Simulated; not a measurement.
# Tl4Hf2S6, PBE with spin-orbit coupling: a self-consistent calculation at fixed positions

Program: an electronic-structure code (development build), plane waves with its own PAW datasets. The cell is a known structure type with other elements put in, at an estimated volume. It was generated, and needn't be a real material.

## Input

Lengths are in Å, energies in eV and positions fractional. Keys for the starting density, mixing and convergence are left out.

```yaml
crystal:
  lattice:
    - [7.955584, 0.0, 0.0]
    - [0.0, 3.786571, 0.0]
    - [-1.341037, 0.0, 10.276279]
  atoms:
    - { symbol: Tl, position: [0.06445, 0.25, 0.65805] }
    - { symbol: Tl, position: [0.93555, 0.75, 0.34195] }
    - { symbol: Tl, position: [0.74973, 0.25, 0.00293] }
    - { symbol: Tl, position: [0.25027, 0.75, 0.99707] }
    - { symbol: Hf, position: [0.4096, 0.25, 0.33423] }
    - { symbol: Hf, position: [0.5904, 0.75, 0.66577] }
    - { symbol: S, position: [0.13036, 0.25, 0.19044] }
    - { symbol: S, position: [0.86964, 0.75, 0.80956] }
    - { symbol: S, position: [0.45271, 0.25, 0.78917] }
    - { symbol: S, position: [0.54729, 0.75, 0.21083] }
    - { symbol: S, position: [0.69076, 0.25, 0.51355] }
    - { symbol: S, position: [0.30924, 0.75, 0.48645] }
kpoints:
  mp_grid: { grid: [3, 5, 2], shift: [0.0, 0.5, 0.0] }
magnetization:
  noncollinear: true
  spin_orbit: true
scf:
  occupations: { method: fermi_dirac }
hamiltonian:
  pseudopotentials: { kind: paw_fr }
  xc: pbe
basis:
  ecutwfc: 420
```

## Result

- Free energy: -82823.6586 eV per cell, -6901.9715 eV per atom (its zero depends on the PAW datasets)
- Energy extrapolated to zero smearing: -82823.6578 eV per cell
- Valence electrons: 140
- k-points at the start of the run: 12
- Spin: spinor wavefunctions, with every site's spin moment under 0.01 μB

Electrons near each atom are the smooth valence density's integral over a sphere (radii in Å: Tl 1.40, Hf 1.40, S 1.32). The spheres may overlap, only waves up to 11 Å⁻¹ are summed, and the values aren't ionic charges.

| Atom | Electrons |
|---|---|
| Tl 1 | 11.17 |
| Tl 2 | 11.17 |
| Tl 3 | 11.18 |
| Tl 4 | 11.18 |
| Hf 5 | 23.80 |
| Hf 6 | 23.80 |
| S 7 | 5.30 |
| S 8 | 5.30 |
| S 9 | 5.32 |
| S 10 | 5.32 |
| S 11 | 5.37 |
| S 12 | 5.37 |

Long-wave Fourier components of the smooth valence density, as its integral over the cell times exp(-iG·r), in electrons:

| h k l | d, Å | Re | Im |
|---|---|---|---|
| 0 0 1 | 10.276 | -18.4 | 0.00 |
| 1 0 0 | 7.889 | -26.2 | 0.00 |
| 1 0 -1 | 6.690 | 31.6 | 0.00 |
| 1 0 1 | 5.900 | -6.10 | 0.00 |
| 0 0 2 | 5.138 | -15.4 | 0.00 |
| 1 0 -2 | 4.585 | -1.69 | 0.00 |
| 1 0 2 | 4.071 | 21.6 | 0.00 |
| 2 0 0 | 3.944 | 11.5 | 0.00 |
| 2 0 -1 | 3.853 | -56.2 | 0.00 |
| 0 1 1 | 3.553 | -18.7 | 0.00 |
| 0 1 -1 | 3.553 | 18.7 | 0.00 |
| 2 0 1 | 3.533 | 5.77 | 0.00 |
| 0 0 3 | 3.425 | 52.0 | 0.00 |
| 1 1 0 | 3.414 | -11.1 | 0.00 |

This state isn't known to be the ground state.
